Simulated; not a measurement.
# OCH2, PBE: a self-consistent calculation at fixed positions

Program: an electronic-structure code (development build), plane waves with its own PAW datasets. The system is an isolated atom, molecule or cluster in a periodic box.

## Input

Lengths are in Å, energies in eV and positions fractional. Keys for the starting density, mixing and convergence are left out.

```yaml
crystal:
  lattice:
    - [9.396992, 0.0, 0.0]
    - [0.0, 9.467942, 0.0]
    - [0.0, 0.0, 9.863422]
  atoms:
    - { symbol: O, position: [0.523373915, 0.548013239, 0.410479867] }
    - { symbol: C, position: [0.504126802, 0.514179328, 0.527170638] }
    - { symbol: H, position: [0.569145529, 0.427625773, 0.569193559] }
    - { symbol: H, position: [0.430854471, 0.572374227, 0.589520133] }
kpoints:
  mp_grid: { grid: [1, 1, 1], shift: [0.0, 0.0, 0.0] }
magnetization:
  spin_polarized: false
scf:
  occupations: { method: fixed }
  lower_state_search: "off"
hamiltonian:
  pseudopotentials: { kind: paw }
  xc: pbe
basis:
  ecutwfc: 420
```

## Result

- Free energy: -848.8350 eV per cell, -212.2088 eV per atom (its zero depends on the PAW datasets)
- Valence electrons: 12
- k-points at the start of the run: 1
- Spin: not polarised

Electrons near each atom are the smooth valence density's integral over a sphere (radii in Å: O 0.95, C 1.06, H 0.66). The spheres may overlap, only waves up to 11 Å⁻¹ are summed, and the values aren't ionic charges.

| Atom | Electrons |
|---|---|
| O 1 | 5.92 |
| C 2 | 5.08 |
| H 3 | 0.87 |
| H 4 | 0.90 |

Long-wave Fourier components of the smooth valence density, as its integral over the cell times exp(-iG·r), in electrons:

| h k l | d, Å | Re | Im |
|---|---|---|---|
| 0 0 1 | 9.863 | -10.3 | -1.79 |
| 0 1 0 | 9.468 | -11.0 | 2.12 |
| 1 0 0 | 9.397 | -11.2 | 0.99 |
| 0 1 1 | 6.830 | 10.3 | -0.08 |
| 0 1 -1 | 6.830 | 8.58 | -3.41 |
| 1 0 1 | 6.804 | 10.1 | 0.93 |
| 1 0 -1 | 6.804 | 9.14 | -2.60 |
| 1 1 0 | 6.670 | 10.4 | -2.93 |
| 1 -1 0 | 6.670 | 10.2 | 1.11 |
| 1 1 1 | 5.525 | -10.2 | 1.06 |
| 1 1 -1 | 5.525 | -7.64 | 3.81 |
| 1 -1 1 | 5.525 | -8.42 | -2.80 |
| 1 -1 -1 | 5.525 | -9.15 | 1.01 |
| 0 0 2 | 4.932 | 6.08 | 2.56 |

This state isn't known to be the ground state.
